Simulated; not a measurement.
# Bi2O4HoBr, PBE: a self-consistent calculation at fixed positions

Program: an electronic-structure code (development build), plane waves with its own PAW datasets. The cell is strained, with displaced atoms. It was generated, and needn't be a real material.

## Input

Lengths are in Å, energies in eV and positions fractional. Keys for the starting density, mixing and convergence are left out.

```yaml
crystal:
  lattice:
    - [3.894803, -0.013112, 0.032247]
    - [-0.013112, 3.907625, 0.004106]
    - [0.076267, 0.009712, 9.208014]
  atoms:
    - { symbol: Bi, position: [0.492405, 0.49568, 0.732901] }
    - { symbol: Bi, position: [0.493604, 0.489357, 0.27063] }
    - { symbol: O, position: [0.507969, 0.979639, 0.847053] }
    - { symbol: O, position: [0.998306, 0.499294, 0.849387] }
    - { symbol: O, position: [0.504034, 0.010307, 0.1545] }
    - { symbol: O, position: [0.998612, 0.506415, 0.152753] }
    - { symbol: Ho, position: [0.995284, 0.994523, 0.004415] }
    - { symbol: Br, position: [0.01505, 0.001537, 0.497134] }
kpoints:
  mp_grid: { grid: [5, 5, 2], shift: [0.5, 0.5, 0.5] }
magnetization:
  spin_polarized: false
scf:
  occupations: { method: fermi_dirac }
  lower_state_search: "off"
hamiltonian:
  pseudopotentials: { kind: paw }
  xc: pbe
basis:
  ecutwfc: 420
```

## Result

- Free energy: -41167.5460 eV per cell, -5145.9432 eV per atom (its zero depends on the PAW datasets)
- Energy extrapolated to zero smearing: -41167.2075 eV per cell
- Valence electrons: 82
- k-points at the start of the run: 25
- Spin: not polarised

Electrons near each atom are the smooth valence density's integral over a sphere (radii in Å: Bi 1.40, O 0.95, Ho 1.40, Br 1.40). The spheres may overlap, only waves up to 11 Å⁻¹ are summed, and the values aren't ionic charges.

| Atom | Electrons |
|---|---|
| Bi 1 | 12.76 |
| Bi 2 | 12.75 |
| O 3 | 5.68 |
| O 4 | 5.68 |
| O 5 | 5.69 |
| O 6 | 5.69 |
| Ho 7 | 18.91 |
| Br 8 | 6.07 |

Long-wave Fourier components of the smooth valence density, as its integral over the cell times exp(-iG·r), in electrons:

| h k l | d, Å | Re | Im |
|---|---|---|---|
| 0 0 1 | 9.207 | 23.5 | -0.70 |
| 0 0 2 | 4.604 | -6.84 | -0.20 |
| 0 1 0 | 3.908 | 0.35 | 0.09 |
| 1 0 0 | 3.894 | 0.39 | -0.30 |
| 1 0 1 | 3.608 | 13.7 | 0.66 |
| 0 1 1 | 3.600 | 12.5 | 0.41 |
| 0 1 -1 | 3.594 | 14.4 | 1.50 |
| 1 0 -1 | 3.566 | 13.7 | 1.68 |
| 0 0 3 | 3.069 | -1.36 | -1.19 |
| 1 0 2 | 2.998 | 31.7 | -0.33 |
| 0 1 2 | 2.982 | 30.7 | -0.02 |
| 0 1 -2 | 2.976 | 31.7 | 1.99 |
| 1 0 -2 | 2.949 | 31.4 | 1.58 |
| 1 -1 0 | 2.768 | 12.5 | 0.04 |

This state isn't known to be the ground state.
